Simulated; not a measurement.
# H2Fe2O4, PBE: a self-consistent calculation at fixed positions

Program: an electronic-structure code (development build), plane waves with its own PAW datasets. The cell matches entry 1538421 of the Crystallography Open Database, at 1.008 times its volume per atom.

## Input

Lengths are in Å, energies in eV and positions fractional. Keys for the starting density, mixing and convergence are left out.

```yaml
crystal:
  lattice:
    - [1.53385162, 6.27074632, 0.0]
    - [1.53385162, -6.27074632, 0.0]
    - [0.0, 0.0, -3.87974233]
  atoms:
    - { symbol: H, position: [0.0, 0.0, 0.0] }
    - { symbol: H, position: [0.0, 0.0, 0.5] }
    - { symbol: Fe, position: [0.325, 0.675, 0.75] }
    - { symbol: Fe, position: [0.675, 0.325, 0.25] }
    - { symbol: O, position: [0.706, 0.294, 0.75] }
    - { symbol: O, position: [0.294, 0.706, 0.25] }
    - { symbol: O, position: [0.925, 0.075, 0.75] }
    - { symbol: O, position: [0.075, 0.925, 0.25] }
kpoints:
  mp_grid: { grid: [6, 6, 5], shift: [0.5, 0.5, 0.0] }
magnetization:
  spin_polarized: false
scf:
  occupations: { method: fermi_dirac }
  lower_state_search: "off"
hamiltonian:
  pseudopotentials: { kind: paw }
  xc: pbe
basis:
  ecutwfc: 420
```

## Result

- Free energy: -11259.3607 eV per cell, -1407.4201 eV per atom (its zero depends on the PAW datasets)
- Energy extrapolated to zero smearing: -11259.2038 eV per cell
- Valence electrons: 58
- k-points at the start of the run: 36
- Spin: not polarised

Electrons near each atom are the smooth valence density's integral over a sphere (radii in Å: H 0.66, Fe 1.40, O 0.95). The spheres may overlap, only waves up to 11 Å⁻¹ are summed, and the values aren't ionic charges.

| Atom | Electrons |
|---|---|
| H 1 | 0.61 |
| H 2 | 0.61 |
| Fe 3 | 16.04 |
| Fe 4 | 16.04 |
| O 5 | 5.59 |
| O 6 | 5.59 |
| O 7 | 5.66 |
| O 8 | 5.66 |

Long-wave Fourier components of the smooth valence density, as its integral over the cell times exp(-iG·r), in electrons:

| h k l | d, Å | Re | Im |
|---|---|---|---|
| 1 -1 0 | 6.271 | -18.4 | 0.00 |
| 1 -1 1 | 3.299 | -21.9 | 0.00 |
| 1 -1 -1 | 3.299 | 21.9 | 0.00 |
| 2 -2 0 | 3.135 | -4.88 | 0.00 |
| 0 1 0 | 2.980 | -3.76 | 0.00 |
| 1 0 0 | 2.980 | -3.76 | 0.00 |
| 1 -2 0 | 2.473 | 27.4 | 0.00 |
| 2 -1 0 | 2.473 | 27.4 | 0.00 |
| 2 -2 1 | 2.439 | 4.97 | 0.00 |
| 2 -2 -1 | 2.439 | -4.97 | 0.00 |
| 0 1 1 | 2.363 | -7.00 | 0.00 |
| 0 1 -1 | 2.363 | 7.00 | 0.00 |
| 1 0 1 | 2.363 | 7.00 | 0.00 |
| 1 0 -1 | 2.363 | -7.00 | 0.00 |

This state isn't known to be the ground state.
